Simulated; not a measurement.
# SeSn, PBE: a self-consistent calculation at fixed positions

Program: an electronic-structure code (development build), plane waves with its own PAW datasets. The cell is a known structure type with other elements put in, then strained and with its atoms displaced. It was generated, and needn't be a real material.

## Input

Lengths are in Å, energies in eV and positions fractional. Keys for the starting density, mixing and convergence are left out.

```yaml
crystal:
  lattice:
    - [-0.004401, 3.000807, 3.02352]
    - [2.993656, 0.027806, 2.991314]
    - [3.023042, 2.997987, -0.00158]
  atoms:
    - { symbol: Se, position: [0.418989, 0.49085, 0.568707] }
    - { symbol: Sn, position: [0.96663, 0.985986, 0.050347] }
kpoints:
  mp_grid: { grid: [5, 5, 5], shift: [0.0, 0.0, 0.5] }
magnetization:
  spin_polarized: false
scf:
  occupations: { method: fermi_dirac }
  lower_state_search: "off"
hamiltonian:
  pseudopotentials: { kind: paw }
  xc: pbe
basis:
  ecutwfc: 420
```

## Result

- Free energy: -11494.1439 eV per cell, -5747.0720 eV per atom (its zero depends on the PAW datasets)
- Energy extrapolated to zero smearing: -11494.1420 eV per cell
- Valence electrons: 30
- k-points at the start of the run: 63
- Spin: not polarised

Electrons near each atom are the smooth valence density's integral over a sphere (radii in Å: Se 1.40, Sn 1.40). The spheres may overlap, only waves up to 11 Å⁻¹ are summed, and the values aren't ionic charges.

| Atom | Electrons |
|---|---|
| Se 1 | 14.99 |
| Sn 2 | 12.04 |

Long-wave Fourier components of the smooth valence density, as its integral over the cell times exp(-iG·r), in electrons:

| h k l | d, Å | Re | Im |
|---|---|---|---|
| 1 0 0 | 3.481 | -1.50 | -3.89 |
| 0 0 1 | 3.476 | -2.18 | 2.15 |
| 1 1 1 | 3.474 | -2.70 | -1.76 |
| 0 1 0 | 3.431 | -2.81 | 0.11 |
| 0 1 1 | 3.010 | 18.1 | -5.85 |
| 1 1 0 | 3.008 | 17.0 | 8.27 |
| 1 0 1 | 2.985 | 18.9 | 0.00 |
| 1 0 -1 | 2.140 | 9.81 | 9.56 |
| 2 1 1 | 2.130 | 12.2 | 6.04 |
| 1 1 2 | 2.129 | 13.2 | -4.28 |
| 1 2 1 | 2.116 | 13.7 | 1.96 |
| 1 -1 0 | 2.111 | 12.9 | 4.26 |
| 0 1 -1 | 2.108 | 12.4 | 6.05 |
| 2 1 0 | 1.822 | 0.68 | -3.94 |

This state isn't known to be the ground state.
